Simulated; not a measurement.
# La4Si4, PBE: a self-consistent calculation at fixed positions

Program: an electronic-structure code (development build), plane waves with its own PAW datasets. The cell is a known structure type with other elements put in, then strained and with its atoms displaced. It was generated, and needn't be a real material.

## Input

Lengths are in Å, energies in eV and positions fractional. Keys for the starting density, mixing and convergence are left out.

```yaml
crystal:
  lattice:
    - [7.915448, 0.022814, -0.17563]
    - [0.011039, 3.805892, -0.009447]
    - [-0.126728, -0.014088, 5.827091]
  atoms:
    - { symbol: La, position: [0.193011, 0.276268, 0.376879] }
    - { symbol: La, position: [0.30424, 0.734781, 0.88779] }
    - { symbol: La, position: [0.681929, 0.251193, 0.122824] }
    - { symbol: La, position: [0.799631, 0.799534, 0.59661] }
    - { symbol: Si, position: [0.549572, 0.233708, 0.623867] }
    - { symbol: Si, position: [0.948844, 0.766428, 0.160858] }
    - { symbol: Si, position: [0.04, 0.283823, 0.882468] }
    - { symbol: Si, position: [0.454053, 0.771555, 0.343548] }
kpoints:
  mp_grid: { grid: [3, 5, 3], shift: [0.5, 0.0, 0.5] }
magnetization:
  spin_polarized: false
scf:
  occupations: { method: fermi_dirac }
  lower_state_search: "off"
hamiltonian:
  pseudopotentials: { kind: paw }
  xc: pbe
basis:
  ecutwfc: 420
```

## Result

- Free energy: -27546.6138 eV per cell, -3443.3267 eV per atom (its zero depends on the PAW datasets)
- Energy extrapolated to zero smearing: -27546.5098 eV per cell
- Valence electrons: 60
- k-points at the start of the run: 23
- Spin: not polarised

Electrons near each atom are the smooth valence density's integral over a sphere (radii in Å: La 1.40, Si 1.40). The spheres may overlap, only waves up to 11 Å⁻¹ are summed, and the values aren't ionic charges.

| Atom | Electrons |
|---|---|
| La 1 | 8.44 |
| La 2 | 8.42 |
| La 3 | 8.44 |
| La 4 | 8.48 |
| Si 5 | 3.57 |
| Si 6 | 3.52 |
| Si 7 | 3.46 |
| Si 8 | 3.59 |

Long-wave Fourier components of the smooth valence density, as its integral over the cell times exp(-iG·r), in electrons:

| h k l | d, Å | Re | Im |
|---|---|---|---|
| 1 0 0 | 7.910 | -0.83 | 0.15 |
| 0 0 1 | 5.823 | -0.46 | -2.40 |
| 1 0 -1 | 4.791 | -1.71 | -1.46 |
| 1 0 1 | 4.594 | -1.17 | -1.48 |
| 2 0 0 | 3.955 | -11.3 | -1.03 |
| 0 1 0 | 3.806 | 0.49 | -0.22 |
| 1 1 0 | 3.437 | -0.11 | 2.89 |
| 1 -1 0 | 3.422 | -0.32 | 2.61 |
| 2 0 -1 | 3.340 | 6.46 | -0.02 |
| 2 0 1 | 3.207 | -4.81 | -0.43 |
| 0 1 -1 | 3.193 | 6.04 | -0.89 |
| 0 1 1 | 3.179 | -8.55 | 0.45 |
| 1 1 -1 | 2.991 | 10.5 | -2.03 |
| 1 -1 -1 | 2.969 | -9.20 | -0.61 |

This state isn't known to be the ground state.
